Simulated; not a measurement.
# Ge10Er2, PBE: a self-consistent calculation at fixed positions

Program: an electronic-structure code (development build), plane waves with its own PAW datasets. The cell is a known structure type with other elements put in, then strained and with its atoms displaced. It was generated, and needn't be a real material.

## Input

Lengths are in Å, energies in eV and positions fractional. Keys for the starting density, mixing and convergence are left out.

```yaml
crystal:
  lattice:
    - [5.020729, 0.039162, -0.005448]
    - [0.075065, 9.575906, 0.00377]
    - [-1.197402, -0.007203, 5.381379]
  atoms:
    - { symbol: Ge, position: [0.32439, 0.258114, 0.907719] }
    - { symbol: Ge, position: [0.682443, 0.740434, 0.121473] }
    - { symbol: Ge, position: [0.423045, 0.590209, 0.013436] }
    - { symbol: Ge, position: [0.647696, 0.102179, 0.945949] }
    - { symbol: Ge, position: [0.639821, 0.416585, 0.942893] }
    - { symbol: Ge, position: [0.396357, 0.909908, 0.067327] }
    - { symbol: Ge, position: [0.278878, 0.530747, 0.378761] }
    - { symbol: Ge, position: [0.721368, 0.049889, 0.569746] }
    - { symbol: Ge, position: [0.73679, 0.475196, 0.627494] }
    - { symbol: Ge, position: [0.303832, 0.953146, 0.397484] }
    - { symbol: Er, position: [0.01123, 0.25215, 0.329573] }
    - { symbol: Er, position: [0.984803, 0.757203, 0.630398] }
kpoints:
  mp_grid: { grid: [4, 2, 4], shift: [0.5, 0.5, 0.5] }
magnetization:
  spin_polarized: false
scf:
  occupations: { method: fermi_dirac }
  lower_state_search: "off"
hamiltonian:
  pseudopotentials: { kind: paw }
  xc: pbe
basis:
  ecutwfc: 420
```

## Result

- Free energy: -67111.0739 eV per cell, -5592.5895 eV per atom (its zero depends on the PAW datasets)
- Energy extrapolated to zero smearing: -67110.4724 eV per cell
- Valence electrons: 184
- k-points at the start of the run: 16
- Spin: not polarised

Electrons near each atom are the smooth valence density's integral over a sphere (radii in Å: Ge 1.40, Er 1.40). The spheres may overlap, only waves up to 11 Å⁻¹ are summed, and the values aren't ionic charges.

| Atom | Electrons |
|---|---|
| Ge 1 | 13.28 |
| Ge 2 | 13.72 |
| Ge 3 | 13.97 |
| Ge 4 | 13.38 |
| Ge 5 | 14.09 |
| Ge 6 | 13.70 |
| Ge 7 | 12.89 |
| Ge 8 | 13.16 |
| Ge 9 | 13.36 |
| Ge 10 | 13.40 |
| Er 11 | 20.00 |
| Er 12 | 20.00 |

Long-wave Fourier components of the smooth valence density, as its integral over the cell times exp(-iG·r), in electrons:

| h k l | d, Å | Re | Im |
|---|---|---|---|
| 0 1 0 | 9.575 | -2.50 | -0.14 |
| 0 0 1 | 5.380 | 5.31 | -4.05 |
| 1 0 0 | 4.899 | -17.8 | 7.30 |
| 0 2 0 | 4.787 | 1.28 | -0.40 |
| 0 1 1 | 4.692 | -6.05 | -10.1 |
| 0 1 -1 | 4.689 | -5.32 | 0.15 |
| 1 1 0 | 4.389 | 3.78 | -4.47 |
| 1 -1 0 | 4.334 | -3.40 | 1.36 |
| 1 0 -1 | 4.094 | -26.0 | 2.59 |
| 1 1 -1 | 3.781 | 33.7 | -13.4 |
| 1 -1 -1 | 3.748 | -29.0 | 0.25 |
| 0 2 1 | 3.578 | -8.18 | 1.97 |
| 0 2 -1 | 3.575 | -12.7 | -4.90 |
| 1 2 0 | 3.451 | -33.0 | 4.16 |

This state isn't known to be the ground state.
